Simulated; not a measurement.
# Y4La4O8, a composed functional: a self-consistent calculation at fixed positions

Program: an electronic-structure code (development build), plane waves with its own PAW datasets. The cell is a known structure type with other elements put in, at an estimated volume. It was generated, and needn't be a real material.

## Input

Lengths are in Å, energies in eV and positions fractional. Keys for the starting density, mixing and convergence are left out.

```yaml
crystal:
  lattice:
    - [-0.072631, 6.863182, 3.446401]
    - [5.129432, 0.0, 3.446401]
    - [5.274694, 0.0, -3.446401]
  atoms:
    - { symbol: "Y", position: [0.624, 0.688, 0.062] }
    - { symbol: "Y", position: [0.376, 0.312, 0.938] }
    - { symbol: La, position: [0.124, 0.438, 0.312] }
    - { symbol: La, position: [0.876, 0.562, 0.688] }
    - { symbol: "Y", position: [0.092, 0.954, 0.796] }
    - { symbol: "Y", position: [0.908, 0.046, 0.204] }
    - { symbol: O, position: [0.624, 0.938, 0.272] }
    - { symbol: O, position: [0.624, 0.438, 0.852] }
    - { symbol: O, position: [0.376, 0.062, 0.728] }
    - { symbol: O, position: [0.376, 0.562, 0.148] }
    - { symbol: La, position: [0.624, 0.188, 0.562] }
    - { symbol: La, position: [0.376, 0.812, 0.438] }
    - { symbol: O, position: [0.125, 0.1685, 0.0435] }
    - { symbol: O, position: [0.125, 0.7065, 0.5815] }
    - { symbol: O, position: [0.875, 0.8315, 0.9565] }
    - { symbol: O, position: [0.875, 0.2935, 0.4185] }
kpoints:
  mp_grid: { grid: [3, 4, 4], shift: [0.0, 0.5, 0.0] }
magnetization:
  spin_polarized: false
scf:
  occupations: { method: fermi_dirac, width: 0.027 }
  lower_state_search: "off"
hamiltonian:
  pseudopotentials: { kind: paw }
  xc: { exchange: r2scan, correlation: pbesol }
basis:
  ecutwfc: 500
```

## Result

- Free energy: -45152.7550 eV per cell, -2822.0472 eV per atom (its zero depends on the PAW datasets)
- Energy extrapolated to zero smearing: -45152.7478 eV per cell
- Valence electrons: 136
- k-points at the start of the run: 24
- Spin: not polarised

Electrons near each atom are the smooth valence density's integral over a sphere (radii in Å: Y 1.40, La 1.40, O 0.95). The spheres may overlap, only waves up to 11 Å⁻¹ are summed, and the values aren't ionic charges.

| Atom | Electrons |
|---|---|
| Y 1 | 8.99 |
| Y 2 | 8.99 |
| La 3 | 8.46 |
| La 4 | 8.46 |
| Y 5 | 9.06 |
| Y 6 | 9.06 |
| O 7 | 5.72 |
| O 8 | 5.72 |
| O 9 | 5.72 |
| O 10 | 5.72 |
| La 11 | 8.45 |
| La 12 | 8.45 |
| O 13 | 5.76 |
| O 14 | 5.76 |
| O 15 | 5.76 |
| O 16 | 5.76 |

Long-wave Fourier components of the smooth valence density, as its integral over the cell times exp(-iG·r), in electrons:

| h k l | d, Å | Re | Im |
|---|---|---|---|
| 1 0 0 | 6.863 | 2.20 | 0.00 |
| 0 0 1 | 5.345 | 5.98 | 0.00 |
| 1 0 -1 | 5.345 | -5.99 | 0.00 |
| 0 1 0 | 5.257 | 3.66 | 0.00 |
| 1 1 0 | 5.257 | 3.66 | 0.00 |
| 1 1 1 | 4.145 | -2.30 | 0.00 |
| 1 -1 -1 | 4.145 | 2.30 | 0.00 |
| 1 0 1 | 3.593 | -0.71 | 0.00 |
| 2 0 -1 | 3.593 | 0.71 | 0.00 |
| 1 -1 0 | 3.566 | 6.95 | 0.00 |
| 2 1 0 | 3.566 | 6.94 | 0.00 |
| 2 0 0 | 3.432 | 5.56 | 0.00 |
| 0 1 -1 | 3.080 | -1.22 | 0.00 |
| 2 1 -1 | 3.080 | 1.23 | 0.00 |

This state isn't known to be the ground state.
